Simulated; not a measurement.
# Cu4Tm2Ge4, PBE: a self-consistent calculation at fixed positions

Program: an electronic-structure code (development build), plane waves with its own PAW datasets. The cell is strained, with displaced atoms. It was generated, and needn't be a real material.

## Input

Lengths are in Å, energies in eV and positions fractional. Keys for the starting density, mixing and convergence are left out.

```yaml
crystal:
  lattice:
    - [-1.875324, 2.028071, 5.281274]
    - [3.868894, 0.034784, 0.032255]
    - [0.069568, 7.883792, 0.115188]
  atoms:
    - { symbol: Cu, position: [0.766788, 0.382718, 0.305307] }
    - { symbol: Cu, position: [0.771528, 0.387708, 0.80913] }
    - { symbol: Cu, position: [0.237174, 0.614049, 0.185715] }
    - { symbol: Cu, position: [0.231666, 0.630118, 0.693524] }
    - { symbol: Tm, position: [0.004262, 0.008481, 0.992628] }
    - { symbol: Tm, position: [0.000143, 0.999609, 0.502676] }
    - { symbol: Ge, position: [0.496773, 0.273199, 0.630479] }
    - { symbol: Ge, position: [0.495411, 0.245205, 0.131874] }
    - { symbol: Ge, position: [0.4952, 0.740211, 0.885712] }
    - { symbol: Ge, position: [0.496503, 0.749809, 0.374671] }
kpoints:
  mp_grid: { grid: [4, 5, 3], shift: [0.0, 0.0, 0.0] }
magnetization:
  spin_polarized: true
scf:
  occupations: { method: fermi_dirac }
hamiltonian:
  pseudopotentials: { kind: paw }
  xc: pbe
basis:
  ecutwfc: 420
```

## Result

- Free energy: -69506.1735 eV per cell, -6950.6174 eV per atom (its zero depends on the PAW datasets)
- Energy extrapolated to zero smearing: -69505.9232 eV per cell
- Valence electrons: 178
- k-points at the start of the run: 31
- Spin: collinear
- Total spin moment of the cell: about 2.8 μB

Electrons near each atom are the smooth valence density's integral over a sphere (radii in Å: Cu 1.40, Tm 1.40, Ge 1.40). The spheres may overlap, only waves up to 11 Å⁻¹ are summed, and the values aren't ionic charges. The spin moments are the program's own, from other spheres that don't overlap.

| Atom | Electrons | Spin moment, μB |
|---|---|---|
| Cu 1 | 18.93 | 0.00 |
| Cu 2 | 18.94 | 0.00 |
| Cu 3 | 19.05 | 0.00 |
| Cu 4 | 18.97 | 0.00 |
| Tm 5 | 20.84 | 1.40 |
| Tm 6 | 20.83 | 1.39 |
| Ge 7 | 13.23 | 0.00 |
| Ge 8 | 13.28 | 0.00 |
| Ge 9 | 13.29 | 0.00 |
| Ge 10 | 13.25 | 0.00 |

Long-wave Fourier components of the smooth valence density, as the integral over the cell of the density times exp(-iG·r), in electrons:

| h k l | d, Å | Re | Im |
|---|---|---|---|
| 0 0 1 | 7.313 | 1.74 | 0.79 |
| 1 0 1 | 5.319 | 0.03 | 1.88 |
| 1 0 0 | 5.266 | -1.32 | -1.86 |
| 1 0 2 | 3.725 | -12.2 | 0.17 |
| 1 0 -1 | 3.672 | -0.80 | -3.66 |
| 0 0 2 | 3.656 | -12.2 | 0.09 |
| 0 1 0 | 3.650 | -13.5 | 0.25 |
| 1 -1 0 | 3.612 | -10.8 | -0.07 |
| 0 1 1 | 3.465 | -1.78 | -0.58 |
| 1 -1 1 | 3.402 | 0.48 | 3.10 |
| 0 1 -1 | 3.098 | 0.65 | -0.40 |
| 1 -1 -1 | 3.097 | -2.54 | 0.44 |
| 2 0 1 | 2.838 | -0.32 | 0.72 |
| 0 1 2 | 2.785 | 49.2 | 3.10 |

This state isn't known to be the ground state. An open f shell has many self-consistent states, and a run often ends in a higher one.
